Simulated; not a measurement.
# K3GeO6, PBEsol: a self-consistent calculation at fixed positions

Program: an electronic-structure code (development build), plane waves with its own PAW datasets. The cell is a known structure type with other elements put in, then strained and with its atoms displaced. It was generated, and needn't be a real material.

## Input

Lengths are in Å, energies in eV and positions fractional. Keys for the starting density, mixing and convergence are left out.

```yaml
crystal:
  lattice:
    - [0.019958, 4.04366, 4.026223]
    - [4.027444, 0.028042, 4.01814]
    - [4.02892, 4.037053, 0.026566]
  atoms:
    - { symbol: K, position: [0.249768, 0.265237, 0.247566] }
    - { symbol: K, position: [0.779528, 0.719709, 0.741156] }
    - { symbol: K, position: [0.997658, 0.031031, 0.993475] }
    - { symbol: Ge, position: [0.501511, 0.499425, 0.486415] }
    - { symbol: O, position: [0.712816, 0.306495, 0.284985] }
    - { symbol: O, position: [0.318639, 0.704597, 0.281855] }
    - { symbol: O, position: [0.297166, 0.724438, 0.689675] }
    - { symbol: O, position: [0.672747, 0.289529, 0.735879] }
    - { symbol: O, position: [0.300052, 0.294945, 0.6964] }
    - { symbol: O, position: [0.687167, 0.761964, 0.279403] }
kpoints:
  mp_grid: { grid: [4, 4, 4], shift: [0.5, 0.5, 0.0] }
magnetization:
  spin_polarized: false
scf:
  occupations: { method: fermi_dirac }
  lower_state_search: "off"
hamiltonian:
  pseudopotentials: { kind: paw }
  xc: pbesol
basis:
  ecutwfc: 420
```

## Result

- Free energy: -12154.6198 eV per cell, -1215.4620 eV per atom (its zero depends on the PAW datasets)
- Energy extrapolated to zero smearing: -12154.4559 eV per cell
- Valence electrons: 77
- k-points at the start of the run: 32
- Spin: not polarised

Electrons near each atom are the smooth valence density's integral over a sphere (radii in Å: K 1.40, Ge 1.40, O 0.95). The spheres may overlap, only waves up to 11 Å⁻¹ are summed, and the values aren't ionic charges.

| Atom | Electrons |
|---|---|
| K 1 | 7.88 |
| K 2 | 7.88 |
| K 3 | 8.20 |
| Ge 4 | 18.63 |
| O 5 | 5.76 |
| O 6 | 5.75 |
| O 7 | 5.55 |
| O 8 | 5.59 |
| O 9 | 5.69 |
| O 10 | 5.51 |

Long-wave Fourier components of the smooth valence density, as its integral over the cell times exp(-iG·r), in electrons:

| h k l | d, Å | Re | Im |
|---|---|---|---|
| 1 1 1 | 4.668 | -12.4 | -1.62 |
| 1 0 0 | 4.637 | -14.6 | -0.08 |
| 0 0 1 | 4.627 | -12.3 | -1.12 |
| 0 1 0 | 4.625 | -13.3 | -1.12 |
| 1 0 1 | 4.026 | 16.7 | 3.82 |
| 0 1 1 | 4.018 | 16.3 | -2.27 |
| 1 1 0 | 4.009 | 15.8 | -0.22 |
| 2 1 1 | 2.853 | 18.9 | -1.54 |
| 1 1 2 | 2.852 | 17.5 | 1.74 |
| 1 2 1 | 2.844 | 16.7 | 2.68 |
| 1 -1 0 | 2.837 | 17.5 | 0.81 |
| 1 0 -1 | 2.832 | 17.4 | -0.51 |
| 0 1 -1 | 2.829 | 16.4 | -1.85 |
| 2 1 2 | 2.437 | -2.80 | -2.14 |

This state isn't known to be the ground state.
